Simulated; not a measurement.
# Sc3GeB, revPBE with spin-orbit coupling: a self-consistent calculation at fixed positions

Program: an electronic-structure code (development build), plane waves with its own PAW datasets. The cell is a known structure type with other elements put in, at an estimated volume, with no exact symmetry. It was generated, and needn't be a real material.

## Input

Lengths are in Å, energies in eV and positions fractional. Keys for the starting density, mixing and convergence are left out.

```yaml
crystal:
  lattice:
    - [4.43726329, -0.08898929, 0.02380459]
    - [-0.08898929, 4.32190874, -0.08917574]
    - [0.02380459, -0.08917574, 4.40024979]
  atoms:
    - { symbol: Sc, position: [0.991228, 0.478334, 0.474196] }
    - { symbol: Sc, position: [0.515216, 0.008825, 0.48514] }
    - { symbol: Sc, position: [0.477067, 0.504471, 0.037824] }
    - { symbol: Ge, position: [0.007293, 0.965437, 0.987154] }
    - { symbol: B, position: [0.505132, 0.522325, 0.505532] }
kpoints:
  mp_grid: { grid: [4, 4, 4], shift: [0.0, 0.5, 0.5] }
magnetization:
  noncollinear: true
  spin_orbit: true
scf:
  occupations: { method: fermi_dirac }
hamiltonian:
  pseudopotentials: { kind: paw_fr }
  xc: revpbe
basis:
  ecutwfc: 420
```

## Result

- Free energy: -10874.2478 eV per cell, -2174.8496 eV per atom (its zero depends on the PAW datasets)
- Energy extrapolated to zero smearing: -10874.2290 eV per cell
- Valence electrons: 50
- k-points at the start of the run: 32
- Spin: spinor wavefunctions, with every site's spin moment under 0.01 μB

Electrons near each atom are the smooth valence density's integral over a sphere (radii in Å: Sc 1.40, Ge 1.40, B 1.15). The spheres may overlap, only waves up to 11 Å⁻¹ are summed, and the values aren't ionic charges.

| Atom | Electrons |
|---|---|
| Sc 1 | 9.84 |
| Sc 2 | 9.93 |
| Sc 3 | 9.90 |
| Ge 4 | 12.93 |
| B 5 | 3.28 |

Long-wave Fourier components of the smooth valence density, as its integral over the cell times exp(-iG·r), in electrons:

| h k l | d, Å | Re | Im |
|---|---|---|---|
| 1 0 0 | 4.434 | 1.09 | -0.40 |
| 0 0 1 | 4.397 | 0.89 | -3.07 |
| 0 1 0 | 4.317 | 0.85 | 1.49 |
| 1 -1 0 | 3.157 | 4.75 | -0.51 |
| 0 1 -1 | 3.145 | 5.26 | 0.57 |
| 1 0 1 | 3.137 | 5.32 | -0.54 |
| 1 0 -1 | 3.108 | 5.42 | -4.25 |
| 1 1 0 | 3.033 | 5.01 | 1.87 |
| 0 1 1 | 3.020 | 4.50 | 5.91 |
| 1 -1 1 | 2.610 | 24.2 | -1.32 |
| 1 1 -1 | 2.522 | 23.2 | 1.69 |
| 1 -1 -1 | 2.522 | 22.6 | -2.88 |
| 1 1 1 | 2.471 | 22.7 | 3.19 |
| 2 0 0 | 2.217 | 22.2 | 0.15 |

This state isn't known to be the ground state.
